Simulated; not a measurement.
# Ge6ZrCo6, a composed functional: a self-consistent calculation at fixed positions

Program: an electronic-structure code (development build), plane waves with its own PAW datasets. The cell is strained, with displaced atoms. It was generated, and needn't be a real material.

## Input

Lengths are in Å, energies in eV and positions fractional. Keys for the starting density, mixing and convergence are left out.

```yaml
crystal:
  lattice:
    - [2.496118, 4.411157, 0.07215]
    - [-2.541341, 4.437266, 0.03052]
    - [0.064225, 0.091451, 7.74829]
  atoms:
    - { symbol: Ge, position: [0.35973, 0.305713, 0.005513] }
    - { symbol: Ge, position: [0.645178, 0.686749, 0.997459] }
    - { symbol: Ge, position: [0.998784, 0.984501, 0.333888] }
    - { symbol: Ge, position: [0.024951, 0.0117, 0.661823] }
    - { symbol: Zr, position: [0.982933, 0.999444, 0.987945] }
    - { symbol: Co, position: [0.4836, 0.499626, 0.24328] }
    - { symbol: Co, position: [0.520101, 0.980748, 0.242395] }
    - { symbol: Co, position: [0.99302, 0.519039, 0.258698] }
    - { symbol: Co, position: [0.005794, 0.503032, 0.761454] }
    - { symbol: Co, position: [0.510961, 0.01341, 0.744535] }
    - { symbol: Co, position: [0.504447, 0.498731, 0.747699] }
    - { symbol: Ge, position: [0.356432, 0.317255, 0.526304] }
    - { symbol: Ge, position: [0.675792, 0.639931, 0.508409] }
kpoints:
  mp_grid: { grid: [4, 4, 3], shift: [0.5, 0.0, 0.5] }
magnetization:
  spin_polarized: false
scf:
  occupations: { method: fermi_dirac }
  lower_state_search: "off"
hamiltonian:
  pseudopotentials: { kind: paw }
  xc: { exchange: { slater: 0.34, pbe: 0.66 }, correlation: pbesol }
basis:
  ecutwfc: 420
```

## Result

- Free energy: -60312.6414 eV per cell, -4639.4340 eV per atom (its zero depends on the PAW datasets)
- Energy extrapolated to zero smearing: -60312.4884 eV per cell
- Valence electrons: 198
- k-points at the start of the run: 24
- Spin: not polarised

Electrons near each atom are the smooth valence density's integral over a sphere (radii in Å: Ge 1.40, Zr 1.40, Co 1.39). The spheres may overlap, only waves up to 11 Å⁻¹ are summed, and the values aren't ionic charges.

| Atom | Electrons |
|---|---|
| Ge 1 | 13.50 |
| Ge 2 | 13.47 |
| Ge 3 | 13.13 |
| Ge 4 | 13.21 |
| Zr 5 | 10.20 |
| Co 6 | 17.05 |
| Co 7 | 17.12 |
| Co 8 | 17.01 |
| Co 9 | 17.13 |
| Co 10 | 17.34 |
| Co 11 | 17.27 |
| Ge 12 | 13.41 |
| Ge 13 | 13.32 |

Long-wave Fourier components of the smooth valence density, as its integral over the cell times exp(-iG·r), in electrons:

| h k l | d, Å | Re | Im |
|---|---|---|---|
| 0 0 1 | 7.746 | -1.73 | 3.22 |
| 1 1 0 | 4.423 | -19.6 | 4.62 |
| 0 1 0 | 4.397 | -18.5 | 0.90 |
| 1 0 0 | 4.357 | -24.5 | 2.53 |
| 1 1 1 | 3.881 | -2.74 | 1.43 |
| 0 0 2 | 3.873 | -43.9 | -4.62 |
| 1 0 1 | 3.841 | -4.07 | -0.59 |
| 0 1 -1 | 3.829 | -7.38 | 1.82 |
| 0 1 1 | 3.819 | 5.93 | 0.56 |
| 1 1 -1 | 3.803 | -7.61 | 2.38 |
| 1 0 -1 | 3.756 | -8.10 | 1.62 |
| 1 1 2 | 2.948 | 3.73 | -4.03 |
| 1 0 2 | 2.933 | -3.84 | 11.3 |
| 0 1 -2 | 2.910 | 9.33 | -2.07 |

This state isn't known to be the ground state.
